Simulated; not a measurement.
# Hg6B2O7, a composed functional: a self-consistent calculation at fixed positions

Program: an electronic-structure code (development build), plane waves with its own PAW datasets. The cell is a known structure type with other elements put in, at an estimated volume. It was generated, and needn't be a real material.

## Input

Lengths are in Å, energies in eV and positions fractional. Keys for the starting density, mixing and convergence are left out.

```yaml
crystal:
  lattice:
    - [5.681688, 3.711102, 0.0]
    - [5.681688, -3.711102, 0.0]
    - [2.144174, 0.0, -5.37986]
  atoms:
    - { symbol: Hg, position: [0.114, 0.114, 0.951] }
    - { symbol: Hg, position: [0.886, 0.886, 0.049] }
    - { symbol: Hg, position: [0.3578, 0.8732, 0.4211] }
    - { symbol: Hg, position: [0.1268, 0.6422, 0.5789] }
    - { symbol: Hg, position: [0.6422, 0.1268, 0.5789] }
    - { symbol: Hg, position: [0.8732, 0.3578, 0.4211] }
    - { symbol: B, position: [0.6491, 0.6491, 0.895] }
    - { symbol: B, position: [0.3509, 0.3509, 0.105] }
    - { symbol: O, position: [0.303, 0.303, 0.887] }
    - { symbol: O, position: [0.697, 0.697, 0.113] }
    - { symbol: O, position: [0.479, 0.143, 0.272] }
    - { symbol: O, position: [0.857, 0.521, 0.728] }
    - { symbol: O, position: [0.521, 0.857, 0.728] }
    - { symbol: O, position: [0.143, 0.479, 0.272] }
    - { symbol: O, position: [0.5, 0.5, 0.0] }
kpoints:
  mp_grid: { grid: [3, 3, 4], shift: [0.5, 0.5, 0.0] }
magnetization:
  spin_polarized: false
scf:
  occupations: { method: fermi_dirac, width: 0.1155 }
  lower_state_search: "off"
hamiltonian:
  pseudopotentials: { kind: paw }
  xc: { exchange: r2scan, correlation: pbesol }
basis:
  ecutwfc: 500
```

## Result

- Free energy: -87350.4732 eV per cell, -5823.3649 eV per atom (its zero depends on the PAW datasets)
- Energy extrapolated to zero smearing: -87350.3079 eV per cell
- Valence electrons: 168
- k-points at the start of the run: 14
- Spin: not polarised

Electrons near each atom are the smooth valence density's integral over a sphere (radii in Å: Hg 1.40, B 1.15, O 0.95). The spheres may overlap, only waves up to 11 Å⁻¹ are summed, and the values aren't ionic charges.

| Atom | Electrons |
|---|---|
| Hg 1 | 18.71 |
| Hg 2 | 18.71 |
| Hg 3 | 18.66 |
| Hg 4 | 18.66 |
| Hg 5 | 18.66 |
| Hg 6 | 18.66 |
| B 7 | 4.07 |
| B 8 | 4.07 |
| O 9 | 5.76 |
| O 10 | 5.76 |
| O 11 | 5.74 |
| O 12 | 5.74 |
| O 13 | 5.74 |
| O 14 | 5.74 |
| O 15 | 5.77 |

Long-wave Fourier components of the smooth valence density, as its integral over the cell times exp(-iG·r), in electrons:

| h k l | d, Å | Re | Im |
|---|---|---|---|
| 0 1 0 | 6.072 | 12.7 | 0.00 |
| 1 0 0 | 6.072 | 12.7 | 0.00 |
| 0 0 1 | 5.380 | -13.0 | 0.00 |
| 1 1 0 | 5.278 | -7.21 | 0.00 |
| 1 1 1 | 4.747 | -10.5 | 0.00 |
| 0 1 1 | 4.534 | 12.0 | 0.00 |
| 1 0 1 | 4.534 | 12.0 | 0.00 |
| 1 -1 0 | 3.711 | -21.1 | 0.00 |
| 0 1 -1 | 3.658 | 10.0 | 0.00 |
| 1 0 -1 | 3.658 | 10.0 | 0.00 |
| 2 1 1 | 3.256 | -4.74 | 0.00 |
| 1 2 1 | 3.256 | -4.74 | 0.00 |
| 1 1 -1 | 3.219 | 4.62 | 0.00 |
| 2 1 0 | 3.179 | -1.64 | 0.00 |

This state isn't known to be the ground state.
